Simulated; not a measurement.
# F7K3Pd2, a composed functional: a self-consistent calculation at fixed positions

Program: an electronic-structure code (development build), plane waves with its own PAW datasets. The cell is a known structure type with other elements put in, at an estimated volume. It was generated, and needn't be a real material.

## Input

Lengths are in Å, energies in eV and positions fractional. Keys for the starting density, mixing and convergence are left out.

```yaml
crystal:
  lattice:
    - [0.0, 4.134003, 0.0]
    - [4.134003, 0.0, 0.0]
    - [2.067001, 2.067001, -10.205695]
  atoms:
    - { symbol: F, position: [0.1898, 0.1898, 0.6204] }
    - { symbol: F, position: [0.8102, 0.8102, 0.3796] }
    - { symbol: K, position: [0.3171, 0.3171, 0.3658] }
    - { symbol: K, position: [0.6829, 0.6829, 0.6342] }
    - { symbol: K, position: [0.5, 0.5, 0.0] }
    - { symbol: F, position: [0.0942, 0.5942, 0.8116] }
    - { symbol: F, position: [0.5942, 0.0942, 0.8116] }
    - { symbol: F, position: [0.9058, 0.4058, 0.1884] }
    - { symbol: F, position: [0.4058, 0.9058, 0.1884] }
    - { symbol: F, position: [0.0, 0.0, 0.0] }
    - { symbol: Pd, position: [0.0959, 0.0959, 0.8082] }
    - { symbol: Pd, position: [0.9041, 0.9041, 0.1918] }
kpoints:
  mp_grid: { grid: [5, 5, 2], shift: [0.5, 0.5, 0.0] }
magnetization:
  spin_polarized: false
scf:
  occupations: { method: gaussian, width: 0.0339 }
  lower_state_search: "off"
hamiltonian:
  pseudopotentials: { kind: paw }
  xc: { exchange: r2scan, correlation: pbe }
basis:
  ecutwfc: 500
```

## Result

- Free energy: -24271.6094 eV per cell, -2022.6341 eV per atom (its zero depends on the PAW datasets)
- Energy extrapolated to zero smearing: -24271.6069 eV per cell
- Valence electrons: 112
- k-points at the start of the run: 18
- Spin: not polarised

Electrons near each atom are the smooth valence density's integral over a sphere (radii in Å: F 0.96, K 1.40, Pd 1.40). The spheres may overlap, only waves up to 11 Å⁻¹ are summed, and the values aren't ionic charges.

| Atom | Electrons |
|---|---|
| F 1 | 6.80 |
| F 2 | 6.80 |
| K 3 | 7.85 |
| K 4 | 7.85 |
| K 5 | 7.84 |
| F 6 | 6.78 |
| F 7 | 6.78 |
| F 8 | 6.78 |
| F 9 | 6.78 |
| F 10 | 6.83 |
| Pd 11 | 17.75 |
| Pd 12 | 17.75 |

Long-wave Fourier components of the smooth valence density, as its integral over the cell times exp(-iG·r), in electrons:

| h k l | d, Å | Re | Im |
|---|---|---|---|
| 0 0 1 | 10.206 | 16.8 | 0.00 |
| 0 0 2 | 5.103 | -28.6 | 0.00 |
| 0 1 0 | 4.052 | 22.2 | 0.00 |
| 1 0 0 | 4.052 | 22.2 | 0.00 |
| 0 1 1 | 4.052 | 22.2 | 0.00 |
| 1 0 1 | 4.052 | 22.2 | 0.00 |
| 1 0 -1 | 3.533 | -5.75 | 0.00 |
| 0 1 2 | 3.533 | -5.75 | 0.00 |
| 0 1 -1 | 3.533 | -5.75 | 0.00 |
| 1 0 2 | 3.533 | -5.75 | 0.00 |
| 0 0 3 | 3.402 | -15.7 | 0.00 |
| 1 1 1 | 2.923 | 32.1 | 0.00 |
| 1 -1 0 | 2.923 | 32.1 | 0.00 |
| 0 1 3 | 2.905 | -20.0 | 0.00 |

This state isn't known to be the ground state.
